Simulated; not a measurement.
# InAg2Sc, r2SCAN: a self-consistent calculation at fixed positions

Program: an electronic-structure code (development build), plane waves with its own PAW datasets. The cell is a known structure type with other elements put in, at an estimated volume. It was generated, and needn't be a real material.

## Input

Lengths are in Å, energies in eV and positions fractional. Keys for the starting density, mixing and convergence are left out.

```yaml
crystal:
  lattice:
    - [0.0, 3.454889, 3.454889]
    - [3.454889, 0.0, 3.454889]
    - [3.454889, 3.454889, 0.0]
  atoms:
    - { symbol: In, position: [0.0, 0.0, 0.0] }
    - { symbol: Ag, position: [0.25, 0.25, 0.25] }
    - { symbol: Ag, position: [0.75, 0.75, 0.75] }
    - { symbol: Sc, position: [0.5, 0.5, 0.5] }
kpoints:
  mp_grid: { grid: [5, 5, 5], shift: [0.0, 0.0, 0.0] }
magnetization:
  spin_polarized: false
scf:
  occupations: { method: cold, width: 0.0322 }
  lower_state_search: "off"
hamiltonian:
  pseudopotentials: { kind: paw }
  xc: r2scan
basis:
  ecutwfc: 500
```

## Result

- Free energy: -22961.5332 eV per cell, -5740.3833 eV per atom (its zero depends on the PAW datasets)
- Energy extrapolated to zero smearing: -22961.5328 eV per cell
- Valence electrons: 62
- k-points at the start of the run: 10
- Spin: not polarised

Electrons near each atom are the smooth valence density's integral over a sphere (radii in Å: In 1.40, Ag 1.40, Sc 1.40). The spheres may overlap, only waves up to 11 Å⁻¹ are summed, and the values aren't ionic charges.

| Atom | Electrons |
|---|---|
| In 1 | 11.46 |
| Ag 2 | 18.11 |
| Ag 3 | 18.11 |
| Sc 4 | 9.35 |

Long-wave Fourier components of the smooth valence density, as its integral over the cell times exp(-iG·r), in electrons:

| h k l | d, Å | Re | Im |
|---|---|---|---|
| 0 0 1 | 3.989 | 1.67 | 0.00 |
| 0 1 0 | 3.989 | 1.67 | 0.00 |
| 1 0 0 | 3.989 | 1.67 | 0.00 |
| 1 1 1 | 3.989 | 1.67 | 0.00 |
| 0 1 1 | 3.455 | -12.3 | 0.00 |
| 1 0 1 | 3.455 | -12.3 | 0.00 |
| 1 1 0 | 3.455 | -12.3 | 0.00 |
| 0 1 -1 | 2.443 | 32.4 | 0.00 |
| 1 0 -1 | 2.443 | 32.4 | 0.00 |
| 1 1 2 | 2.443 | 32.4 | 0.00 |
| 1 2 1 | 2.443 | 32.4 | 0.00 |
| 1 -1 0 | 2.443 | 32.4 | 0.00 |
| 2 1 1 | 2.443 | 32.4 | 0.00 |
| 0 1 2 | 2.083 | 0.70 | 0.00 |

This state isn't known to be the ground state.
